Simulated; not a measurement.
# Be3Mg3Sm3, PBE: a self-consistent calculation at fixed positions

Program: an electronic-structure code (development build), plane waves with its own PAW datasets. The cell is a known structure type with other elements put in, at an estimated volume. It was generated, and needn't be a real material.

## Input

Lengths are in Å, energies in eV and positions fractional. Keys for the starting density, mixing and convergence are left out.

```yaml
crystal:
  lattice:
    - [3.46692774, 6.00489199, 0.0]
    - [-3.46692774, 6.00489199, 0.0]
    - [0.0, 0.0, 4.20092476]
  atoms:
    - { symbol: Be, position: [0.6667, 0.6666, 0.5] }
    - { symbol: Be, position: [0.3333, 0.3334, 0.5] }
    - { symbol: Mg, position: [0.7558, 0.2442, 0.5] }
    - { symbol: Mg, position: [0.2442, 0.0, 0.5] }
    - { symbol: Mg, position: [0.0, 0.7558, 0.5] }
    - { symbol: Be, position: [0.0, 0.0, 0.0] }
    - { symbol: Sm, position: [0.42356, 0.57644, 0.0], spin: 5.0 }
    - { symbol: Sm, position: [0.57644, 0.0, 0.0], spin: 5.0 }
    - { symbol: Sm, position: [0.0, 0.42356, 0.0], spin: 5.0 }
kpoints:
  mp_grid: { grid: [3, 3, 4], shift: [0.0, 0.0, 0.5] }
magnetization:
  spin_polarized: true
scf:
  occupations: { method: fermi_dirac }
hamiltonian:
  pseudopotentials: { kind: paw }
  xc: pbe
basis:
  ecutwfc: 420
```

## Result

- Free energy: -30781.5755 eV per cell, -3420.1751 eV per atom (its zero depends on the PAW datasets)
- Energy extrapolated to zero smearing: -30781.1487 eV per cell
- Valence electrons: 84
- k-points at the start of the run: 8
- Spin: collinear
- Total spin moment of the cell: about 18.7 μB

Electrons near each atom are the smooth valence density's integral over a sphere (radii in Å: Be 1.31, Mg 1.40, Sm 1.40). The spheres may overlap, only waves up to 11 Å⁻¹ are summed, and the values aren't ionic charges. The spin moments are the program's own, from other spheres that don't overlap.

| Atom | Electrons | Spin moment, μB |
|---|---|---|
| Be 1 | 1.76 | 0.15 |
| Be 2 | 1.76 | 0.15 |
| Mg 3 | 9.11 | 0.01 |
| Mg 4 | 9.11 | 0.01 |
| Mg 5 | 9.11 | 0.01 |
| Be 6 | 1.75 | -0.02 |
| Sm 7 | 13.84 | 5.60 |
| Sm 8 | 13.83 | 5.60 |
| Sm 9 | 13.84 | 5.60 |

Long-wave Fourier components of the smooth valence density, as its integral over the cell times exp(-iG·r), in electrons:

| h k l | d, Å | Re | Im |
|---|---|---|---|
| 0 1 0 | 6.005 | -0.73 | 0.00 |
| 1 0 0 | 6.005 | -0.72 | 0.00 |
| 1 1 0 | 6.005 | -0.72 | 0.00 |
| 0 0 1 | 4.201 | 8.40 | 0.00 |
| 1 2 0 | 3.467 | -16.4 | 2.66 |
| 1 -1 0 | 3.467 | -16.4 | 2.66 |
| 2 1 0 | 3.467 | -16.4 | -2.66 |
| 0 1 1 | 3.442 | -14.0 | 0.00 |
| 0 1 -1 | 3.442 | -14.0 | 0.00 |
| 1 0 1 | 3.442 | -14.0 | 0.00 |
| 1 0 -1 | 3.442 | -14.0 | 0.00 |
| 1 1 1 | 3.442 | -14.0 | 0.00 |
| 1 1 -1 | 3.442 | -14.0 | 0.00 |
| 0 2 0 | 3.002 | 11.7 | 0.00 |

This state isn't known to be the ground state. An open f shell has many self-consistent states, and a run often ends in a higher one.
